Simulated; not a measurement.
# NH, a composed functional: a self-consistent calculation at fixed positions

Program: an electronic-structure code (development build), plane waves with its own PAW datasets. The system is an isolated atom, molecule or cluster in a periodic box.

## Input

Lengths are in Å, energies in eV and positions fractional. Keys for the starting density, mixing and convergence are left out.

```yaml
crystal:
  lattice:
    - [8.759213, 0.0, 0.0]
    - [0.0, 8.543208, 0.0]
    - [0.0, 0.0, 8.787942]
  atoms:
    - { symbol: "N", position: [0.550943828, 0.529419512, 0.470537535], spin: 2.0 }
    - { symbol: H, position: [0.449056172, 0.470580488, 0.529462465], spin: 0.0 }
kpoints:
  mp_grid: { grid: [1, 1, 1], shift: [0.0, 0.0, 0.0] }
magnetization:
  spin_polarized: true
scf:
  occupations: { method: fermi_dirac }
hamiltonian:
  pseudopotentials: { kind: paw }
  xc:
    exchange: { pbe: { weight: 1.0, kappa: 0.95, mu: 0.1045 } }
    correlation: lda
basis:
  ecutwfc: 420
```

## Result

- Free energy: -395.0083 eV per cell, -197.5042 eV per atom (its zero depends on the PAW datasets)
- Energy extrapolated to zero smearing: -395.0083 eV per cell
- Valence electrons: 6
- k-points at the start of the run: 1
- Spin: collinear
- Total spin moment of the cell: about 2.0 μB

Electrons near each atom are the smooth valence density's integral over a sphere (radii in Å: N 1.02, H 0.66). The spheres may overlap, only waves up to 11 Å⁻¹ are summed, and the values aren't ionic charges. The spin moments are the program's own, from other spheres that don't overlap.

| Atom | Electrons | Spin moment, μB |
|---|---|---|
| N 1 | 4.37 | 0.66 |
| H 2 | 0.77 | -0.02 |

Long-wave Fourier components of the smooth valence density, as its integral over the cell times exp(-iG·r), in electrons:

| h k l | d, Å | Re | Im |
|---|---|---|---|
| 0 0 1 | 8.788 | -5.56 | -0.78 |
| 1 0 0 | 8.759 | -5.36 | 1.33 |
| 0 1 0 | 8.543 | -5.55 | 0.78 |
| 1 0 1 | 6.204 | 5.31 | -0.54 |
| 1 0 -1 | 6.204 | 4.65 | -1.92 |
| 0 1 1 | 6.126 | 5.34 | 0.00 |
| 0 1 -1 | 6.126 | 4.96 | -1.44 |
| 1 1 0 | 6.116 | 4.64 | -1.91 |
| 1 -1 0 | 6.116 | 5.29 | -0.54 |
| 1 1 1 | 5.020 | -4.79 | 1.18 |
| 1 1 -1 | 5.020 | -3.84 | 2.35 |
| 1 -1 1 | 5.020 | -5.05 | -0.19 |
| 1 -1 -1 | 5.020 | -4.79 | 1.18 |
| 0 0 2 | 4.394 | 4.47 | 1.29 |

This state isn't known to be the ground state.
